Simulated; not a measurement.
# Pt4Si4, r2SCAN: a self-consistent calculation at fixed positions

Program: an electronic-structure code (development build), plane waves with its own PAW datasets. The cell is disordered. It was generated, and needn't be a real material.

## Input

Lengths are in Å, energies in eV and positions fractional. Keys for the starting density, mixing and convergence are left out.

```yaml
crystal:
  lattice:
    - [4.440368, 0.750011, 0.57978]
    - [-0.585978, 5.406744, 0.343489]
    - [0.280431, -0.101619, 5.204054]
  atoms:
    - { symbol: Pt, position: [0.639823, 0.265232, 0.38109] }
    - { symbol: Pt, position: [0.006219, 0.861133, 0.349936] }
    - { symbol: Pt, position: [0.074665, 0.705347, 0.858299] }
    - { symbol: Pt, position: [0.197166, 0.272286, 0.096833] }
    - { symbol: Si, position: [0.495629, 0.712572, 0.450417] }
    - { symbol: Si, position: [0.618101, 0.48223, 0.811781] }
    - { symbol: Si, position: [0.1049, 0.30064, 0.625827] }
    - { symbol: Si, position: [0.542673, 0.940688, 0.828252] }
kpoints:
  mp_grid: { grid: [4, 4, 4], shift: [0.5, 0.0, 0.5] }
magnetization:
  spin_polarized: false
scf:
  occupations: { method: fermi_dirac }
  lower_state_search: "off"
hamiltonian:
  pseudopotentials: { kind: paw }
  xc: r2scan
basis:
  ecutwfc: 500
```

## Result

- Free energy: -52703.7568 eV per cell, -6587.9696 eV per atom (its zero depends on the PAW datasets)
- Energy extrapolated to zero smearing: -52703.7033 eV per cell
- Valence electrons: 88
- k-points at the start of the run: 32
- Spin: not polarised

Electrons near each atom are the smooth valence density's integral over a sphere (radii in Å: Pt 1.40, Si 1.40). The spheres may overlap, only waves up to 11 Å⁻¹ are summed, and the values aren't ionic charges.

| Atom | Electrons |
|---|---|
| Pt 1 | 17.19 |
| Pt 2 | 17.15 |
| Pt 3 | 17.22 |
| Pt 4 | 17.17 |
| Si 5 | 3.72 |
| Si 6 | 3.71 |
| Si 7 | 3.47 |
| Si 8 | 3.35 |

Long-wave Fourier components of the smooth valence density, as the integral over the cell of the density times exp(-iG·r), in electrons:

| h k l | d, Å | Re | Im |
|---|---|---|---|
| 0 1 0 | 5.435 | 0.35 | -3.18 |
| 0 0 1 | 5.129 | -0.14 | -13.6 |
| 1 0 0 | 4.460 | 18.2 | -8.78 |
| 0 1 1 | 3.780 | -23.2 | -7.45 |
| 1 0 1 | 3.701 | 11.7 | -18.6 |
| 0 1 -1 | 3.682 | 9.46 | 8.59 |
| 1 1 0 | 3.556 | 7.64 | 22.6 |
| 1 -1 0 | 3.349 | 1.99 | -18.9 |
| 1 1 1 | 3.164 | -16.9 | -8.64 |
| 1 0 -1 | 3.107 | 4.79 | -17.8 |
| 1 -1 1 | 2.965 | 1.02 | -3.11 |
| 1 1 -1 | 2.729 | -18.3 | 1.51 |
| 0 2 0 | 2.718 | -29.1 | 9.80 |
| 1 -1 -1 | 2.667 | 7.12 | 17.7 |

This state isn't known to be the ground state.
